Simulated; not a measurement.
# Ge3LaCo, r2SCAN: a self-consistent calculation at fixed positions

Program: an electronic-structure code (development build), plane waves with its own PAW datasets. The cell is strained, with displaced atoms. It was generated, and needn't be a real material.

## Input

Lengths are in Å, energies in eV and positions fractional. Keys for the starting density, mixing and convergence are left out.

```yaml
crystal:
  lattice:
    - [0.049394, 4.41225, 0.038452]
    - [4.52393, 0.049394, -0.029025]
    - [2.319586, 2.187205, -4.920199]
  atoms:
    - { symbol: Ge, position: [0.75764, 0.771454, 0.467344] }
    - { symbol: La, position: [0.332518, 0.321488, 0.325032] }
    - { symbol: Ge, position: [0.589701, 0.085272, 0.809605] }
    - { symbol: Ge, position: [0.104974, 0.596126, 0.802275] }
    - { symbol: Co, position: [0.005167, 0.991155, 0.00868] }
kpoints:
  mp_grid: { grid: [5, 5, 4], shift: [0.5, 0.0, 0.5] }
magnetization:
  spin_polarized: false
scf:
  occupations: { method: fermi_dirac }
  lower_state_search: "off"
hamiltonian:
  pseudopotentials: { kind: paw }
  xc: r2scan
basis:
  ecutwfc: 500
```

## Result

- Free energy: -24307.5951 eV per cell, -4861.5190 eV per atom (its zero depends on the PAW datasets)
- Energy extrapolated to zero smearing: -24307.5605 eV per cell
- Valence electrons: 70
- k-points at the start of the run: 50
- Spin: not polarised

Electrons near each atom are the smooth valence density's integral over a sphere (radii in Å: Ge 1.40, La 1.40, Co 1.39). The spheres may overlap, only waves up to 11 Å⁻¹ are summed, and the values aren't ionic charges.

| Atom | Electrons |
|---|---|
| Ge 1 | 13.06 |
| La 2 | 8.20 |
| Ge 3 | 12.98 |
| Ge 4 | 12.98 |
| Co 5 | 16.90 |

Long-wave Fourier components of the smooth valence density, as the integral over the cell of the density times exp(-iG·r), in electrons:

| h k l | d, Å | Re | Im |
|---|---|---|---|
| 0 0 1 | 4.924 | 8.33 | 12.7 |
| 0 1 1 | 4.131 | 11.4 | -6.16 |
| 0 1 0 | 4.089 | 13.7 | 7.11 |
| 1 0 0 | 4.053 | 11.4 | 4.61 |
| 1 0 1 | 3.999 | 13.1 | -7.76 |
| 1 1 1 | 3.194 | 7.40 | -0.37 |
| 1 -1 0 | 3.123 | 7.10 | 0.25 |
| 1 1 0 | 2.684 | -5.67 | 21.2 |
| 1 1 2 | 2.675 | -3.61 | -23.2 |
| 0 1 2 | 2.674 | 12.7 | 8.67 |
| 1 -1 -1 | 2.664 | -3.84 | 20.7 |
| 1 0 -1 | 2.656 | 11.4 | -8.27 |
| 0 1 -1 | 2.640 | 12.7 | -7.29 |
| 1 -1 1 | 2.612 | -5.30 | -23.2 |

This state isn't known to be the ground state. Spin polarisation was switched off, and a magnetic state may lie much lower.
